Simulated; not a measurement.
# Fe2W2O8, PBE: a self-consistent calculation at fixed positions

Program: an electronic-structure code (development build), plane waves with its own PAW datasets. The cell is strained, with displaced atoms. It was generated, and needn't be a real material.

## Input

Lengths are in Å, energies in eV and positions fractional. Keys for the starting density, mixing and convergence are left out.

```yaml
crystal:
  lattice:
    - [4.654784, 0.03096, -0.043077]
    - [0.037329, 5.571641, -0.02512]
    - [-0.045098, -0.021812, 4.84886]
  atoms:
    - { symbol: Fe, position: [0.480398, 0.675281, 0.242075] }
    - { symbol: Fe, position: [0.502725, 0.311556, 0.728075] }
    - { symbol: W, position: [0.009053, 0.168662, 0.251887] }
    - { symbol: W, position: [0.00357, 0.832244, 0.764931] }
    - { symbol: O, position: [0.225135, 0.099861, 0.584211] }
    - { symbol: O, position: [0.784427, 0.116051, 0.925085] }
    - { symbol: O, position: [0.795032, 0.914865, 0.441313] }
    - { symbol: O, position: [0.211671, 0.903048, 0.059655] }
    - { symbol: O, position: [0.256021, 0.373582, 0.105885] }
    - { symbol: O, position: [0.742975, 0.389495, 0.387089] }
    - { symbol: O, position: [0.734679, 0.632258, 0.886131] }
    - { symbol: O, position: [0.254786, 0.623584, 0.605406] }
kpoints:
  mp_grid: { grid: [4, 3, 4], shift: [0.5, 0.5, 0.5] }
magnetization:
  spin_polarized: false
scf:
  occupations: { method: fermi_dirac }
  lower_state_search: "off"
hamiltonian:
  pseudopotentials: { kind: paw }
  xc: pbe
basis:
  ecutwfc: 420
```

## Result

- Free energy: -34267.7566 eV per cell, -2855.6464 eV per atom (its zero depends on the PAW datasets)
- Energy extrapolated to zero smearing: -34267.6316 eV per cell
- Valence electrons: 108
- k-points at the start of the run: 24
- Spin: not polarised

Electrons near each atom are the smooth valence density's integral over a sphere (radii in Å: Fe 1.40, W 1.40, O 0.95). The spheres may overlap, only waves up to 11 Å⁻¹ are summed, and the values aren't ionic charges.

| Atom | Electrons |
|---|---|
| Fe 1 | 15.67 |
| Fe 2 | 15.91 |
| W 3 | 13.81 |
| W 4 | 14.18 |
| O 5 | 5.85 |
| O 6 | 5.85 |
| O 7 | 5.84 |
| O 8 | 5.98 |
| O 9 | 5.76 |
| O 10 | 5.72 |
| O 11 | 5.76 |
| O 12 | 5.75 |

Long-wave Fourier components of the smooth valence density, as the integral over the cell of the density times exp(-iG·r), in electrons:

| h k l | d, Å | Re | Im |
|---|---|---|---|
| 0 1 0 | 5.571 | 1.20 | -0.99 |
| 0 0 1 | 4.848 | -0.29 | 1.11 |
| 1 0 0 | 4.654 | -3.12 | -2.32 |
| 0 1 -1 | 3.673 | -2.96 | 0.46 |
| 0 1 1 | 3.641 | 4.49 | 4.37 |
| 1 1 0 | 3.595 | 24.2 | 0.49 |
| 1 -1 0 | 3.549 | 21.1 | -0.55 |
| 1 0 -1 | 3.389 | 3.34 | -0.28 |
| 1 0 1 | 3.327 | -0.15 | -0.69 |
| 1 1 -1 | 2.916 | 29.8 | -0.49 |
| 1 -1 -1 | 2.875 | -30.6 | 1.30 |
| 1 1 1 | 2.861 | -30.0 | -3.76 |
| 1 -1 1 | 2.852 | 31.3 | 1.20 |
| 0 2 0 | 2.786 | -15.4 | -1.78 |

This state isn't known to be the ground state. Spin polarisation was switched off, and a magnetic state may lie much lower.
